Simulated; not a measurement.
# TiRb2Cl6, r2SCAN: a self-consistent calculation at fixed positions

Program: an electronic-structure code (development build), plane waves with its own PAW datasets. The cell is a slab in vacuum. It was generated, and needn't be a real material.

## Input

Lengths are in Å, energies in eV and positions fractional. Keys for the starting density, mixing and convergence are left out.

```yaml
crystal:
  lattice:
    - [6.780038, 0.0, 0.0]
    - [-3.390108, -5.900246, 0.0]
    - [0.0, 0.0, 19.77592919]
  atoms:
    - { symbol: Ti, position: [0.866639, 0.196335, 0.5021496] }
    - { symbol: Rb, position: [0.492914, 0.476534, 0.56819944] }
    - { symbol: Rb, position: [0.167292, 0.837087, 0.42981546] }
    - { symbol: Cl, position: [0.547685, 0.031051, 0.56968763] }
    - { symbol: Cl, position: [0.675776, 0.320241, 0.43175601] }
    - { symbol: Cl, position: [0.155931, 0.327484, 0.43293319] }
    - { symbol: Cl, position: [0.00539, 0.014109, 0.57018455] }
    - { symbol: Cl, position: [0.962672, 0.466169, 0.56214218] }
    - { symbol: Cl, position: [0.65175, 0.860544, 0.43309769] }
kpoints:
  mp_grid: { grid: [3, 3, 1], shift: [0.0, 0.0, 0.0] }
magnetization:
  spin_polarized: false
scf:
  occupations: { method: gaussian, width: 0.2776 }
  lower_state_search: "off"
hamiltonian:
  pseudopotentials: { kind: paw }
  xc: r2scan
efield:
  axis: 3
  dipole_correction: true
  amplitude: 0.075
basis:
  ecutwfc: 500
```

## Result

- Free energy: -15578.7290 eV per cell, -1730.9699 eV per atom (its zero depends on the PAW datasets)
- Energy extrapolated to zero smearing: -15578.7290 eV per cell
- Valence electrons: 72
- k-points at the start of the run: 5
- Spin: not polarised

Electrons near each atom are the smooth valence density's integral over a sphere (radii in Å: Ti 1.40, Rb 1.40, Cl 1.28). The spheres may overlap, only waves up to 11 Å⁻¹ are summed, and the values aren't ionic charges.

| Atom | Electrons |
|---|---|
| Ti 1 | 11.65 |
| Rb 2 | 7.46 |
| Rb 3 | 7.45 |
| Cl 4 | 6.30 |
| Cl 5 | 6.29 |
| Cl 6 | 6.31 |
| Cl 7 | 6.28 |
| Cl 8 | 6.44 |
| Cl 9 | 6.26 |

Long-wave Fourier components of the smooth valence density, as its integral over the cell times exp(-iG·r), in electrons:

| h k l | d, Å | Re | Im |
|---|---|---|---|
| 0 0 1 | 19.776 | -65.5 | 0.00 |
| 0 0 2 | 9.888 | 48.1 | -0.07 |
| 0 0 3 | 6.592 | -25.2 | 0.21 |
| 0 1 0 | 5.900 | 4.70 | -13.6 |
| 1 -1 0 | 5.879 | -6.48 | 9.16 |
| 1 0 0 | 5.879 | 6.29 | 9.43 |
| 0 1 1 | 5.654 | -2.60 | 12.2 |
| 0 1 -1 | 5.654 | -6.07 | 13.8 |
| 1 -1 1 | 5.635 | 6.10 | -7.35 |
| 1 -1 -1 | 5.635 | 6.49 | -10.7 |
| 1 0 1 | 5.635 | -7.74 | -9.87 |
| 1 0 -1 | 5.635 | -4.87 | -8.41 |
| 0 1 2 | 5.067 | 0.36 | -10.1 |
| 0 1 -2 | 5.067 | 6.42 | -13.1 |

This state isn't known to be the ground state.
